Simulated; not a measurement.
# Pr4Sn2Zn10, PBE: a self-consistent calculation at fixed positions

Program: an electronic-structure code (development build), plane waves with its own PAW datasets. The cell matches entry 4335664 of the Crystallography Open Database, at 0.984 times its volume per atom.

## Input

Lengths are in Å, energies in eV and positions fractional. Keys for the starting density, mixing and convergence are left out.

```yaml
crystal:
  lattice:
    - [4.452181, 0.0, 0.0]
    - [2.22609, -8.238664, 0.0]
    - [0.0, 0.0, -9.027216]
  atoms:
    - { symbol: Pr, position: [0.79501, 0.40998, 0.75] }
    - { symbol: Pr, position: [0.20499, 0.59002, 0.25] }
    - { symbol: Pr, position: [0.0, 0.0, 0.0] }
    - { symbol: Pr, position: [0.0, 0.0, 0.5] }
    - { symbol: Sn, position: [0.44456, 0.11088, 0.75] }
    - { symbol: Sn, position: [0.55544, 0.88912, 0.25] }
    - { symbol: Zn, position: [0.18568, 0.62864, 0.89143] }
    - { symbol: Zn, position: [0.81432, 0.37136, 0.39143] }
    - { symbol: Zn, position: [0.81432, 0.37136, 0.10857] }
    - { symbol: Zn, position: [0.18568, 0.62864, 0.60857] }
    - { symbol: Zn, position: [0.34375, 0.3125, 0.98334] }
    - { symbol: Zn, position: [0.65625, 0.6875, 0.48334] }
    - { symbol: Zn, position: [0.65625, 0.6875, 0.01666] }
    - { symbol: Zn, position: [0.34375, 0.3125, 0.51666] }
    - { symbol: Zn, position: [0.6043, 0.7914, 0.75] }
    - { symbol: Zn, position: [0.3957, 0.2086, 0.25] }
kpoints:
  mp_grid: { grid: [4, 3, 2], shift: [0.5, 0.5, 0.5] }
magnetization:
  spin_polarized: false
scf:
  occupations: { method: fermi_dirac }
  lower_state_search: "off"
hamiltonian:
  pseudopotentials: { kind: paw }
  xc: pbe
basis:
  ecutwfc: 420
```

## Result

- Free energy: -72981.6392 eV per cell, -4561.3525 eV per atom (its zero depends on the PAW datasets)
- Energy extrapolated to zero smearing: -72980.6957 eV per cell
- Valence electrons: 200
- k-points at the start of the run: 6
- Spin: not polarised

Electrons near each atom are the smooth valence density's integral over a sphere (radii in Å: Pr 1.40, Sn 1.40, Zn 1.40). The spheres may overlap, only waves up to 11 Å⁻¹ are summed, and the values aren't ionic charges.

| Atom | Electrons |
|---|---|
| Pr 1 | 10.48 |
| Pr 2 | 10.48 |
| Pr 3 | 10.36 |
| Pr 4 | 10.36 |
| Sn 5 | 12.45 |
| Sn 6 | 12.45 |
| Zn 7 | 11.39 |
| Zn 8 | 11.39 |
| Zn 9 | 11.39 |
| Zn 10 | 11.39 |
| Zn 11 | 11.43 |
| Zn 12 | 11.43 |
| Zn 13 | 11.43 |
| Zn 14 | 11.43 |
| Zn 15 | 11.28 |
| Zn 16 | 11.28 |

Long-wave Fourier components of the smooth valence density, as its integral over the cell times exp(-iG·r), in electrons:

| h k l | d, Å | Re | Im |
|---|---|---|---|
| 0 1 0 | 8.239 | -19.7 | 0.00 |
| 0 1 1 | 6.085 | -10.0 | 0.00 |
| 0 1 -1 | 6.085 | 10.0 | 0.00 |
| 0 0 2 | 4.514 | 6.00 | 0.00 |
| 1 1 0 | 4.298 | -20.7 | 0.00 |
| 1 0 0 | 4.298 | -20.7 | 0.00 |
| 0 2 0 | 4.119 | -20.0 | 0.00 |
| 0 1 2 | 3.958 | -11.8 | 0.00 |
| 0 1 -2 | 3.958 | -11.8 | 0.00 |
| 1 1 1 | 3.881 | -6.11 | 0.00 |
| 1 1 -1 | 3.881 | 6.11 | 0.00 |
| 1 0 1 | 3.881 | 6.11 | 0.00 |
| 1 0 -1 | 3.881 | -6.11 | 0.00 |
| 0 2 1 | 3.748 | 17.5 | 0.00 |

This state isn't known to be the ground state.
